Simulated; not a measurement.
# W2O4, LDA: a self-consistent calculation at fixed positions

Program: an electronic-structure code (development build), plane waves with its own PAW datasets. The cell is a known structure type with other elements put in, at an estimated volume. It was generated, and needn't be a real material.

## Input

Lengths are in Å, energies in eV and positions fractional. Keys for the starting density, mixing and convergence are left out.

```yaml
crystal:
  lattice:
    - [4.68546913, 0.0, 0.0]
    - [0.0, 4.68546913, 0.0]
    - [0.0, 0.0, 3.08000099]
  atoms:
    - { symbol: W, position: [0.0, 0.0, 0.0], spin: 2.0 }
    - { symbol: W, position: [0.5, 0.5, 0.5], spin: 2.0 }
    - { symbol: O, position: [0.304, 0.304, 0.0] }
    - { symbol: O, position: [0.696, 0.696, 0.0] }
    - { symbol: O, position: [0.804, 0.196, 0.5] }
    - { symbol: O, position: [0.196, 0.804, 0.5] }
kpoints:
  mp_grid: { grid: [4, 4, 6], shift: [0.5, 0.5, 0.0] }
magnetization:
  spin_polarized: true
scf:
  occupations: { method: fermi_dirac }
hamiltonian:
  pseudopotentials: { kind: paw }
  xc: lda
basis:
  ecutwfc: 420
```

## Result

- Free energy: -22481.2964 eV per cell, -3746.8827 eV per atom (its zero depends on the PAW datasets)
- Energy extrapolated to zero smearing: -22481.2182 eV per cell
- Valence electrons: 52
- k-points at the start of the run: 12
- Spin: collinear, with every site's spin moment under 0.01 μB

Electrons near each atom are the smooth valence density's integral over a sphere (radii in Å: W 1.40, O 0.95). The spheres may overlap, only waves up to 11 Å⁻¹ are summed, and the values aren't ionic charges.

| Atom | Electrons |
|---|---|
| W 1 | 13.01 |
| W 2 | 13.01 |
| O 3 | 5.79 |
| O 4 | 5.79 |
| O 5 | 5.79 |
| O 6 | 5.79 |

Long-wave Fourier components of the smooth valence density, as its integral over the cell times exp(-iG·r), in electrons:

| h k l | d, Å | Re | Im |
|---|---|---|---|
| 1 1 0 | 3.313 | 18.0 | 0.00 |
| 1 -1 0 | 3.313 | 18.0 | 0.00 |
| 0 1 1 | 2.574 | 6.81 | 0.00 |
| 0 1 -1 | 2.574 | 6.81 | 0.00 |
| 1 0 1 | 2.574 | 6.81 | 0.00 |
| 1 0 -1 | 2.574 | 6.81 | 0.00 |
| 0 2 0 | 2.343 | -0.79 | 0.00 |
| 2 0 0 | 2.343 | -0.79 | 0.00 |
| 1 1 1 | 2.256 | -12.4 | 0.00 |
| 1 1 -1 | 2.256 | -12.4 | 0.00 |
| 1 -1 1 | 2.256 | 12.4 | 0.00 |
| 1 -1 -1 | 2.256 | 12.4 | 0.00 |
| 1 2 0 | 2.095 | 7.63 | 0.00 |
| 1 -2 0 | 2.095 | -7.63 | 0.00 |

This state isn't known to be the ground state.
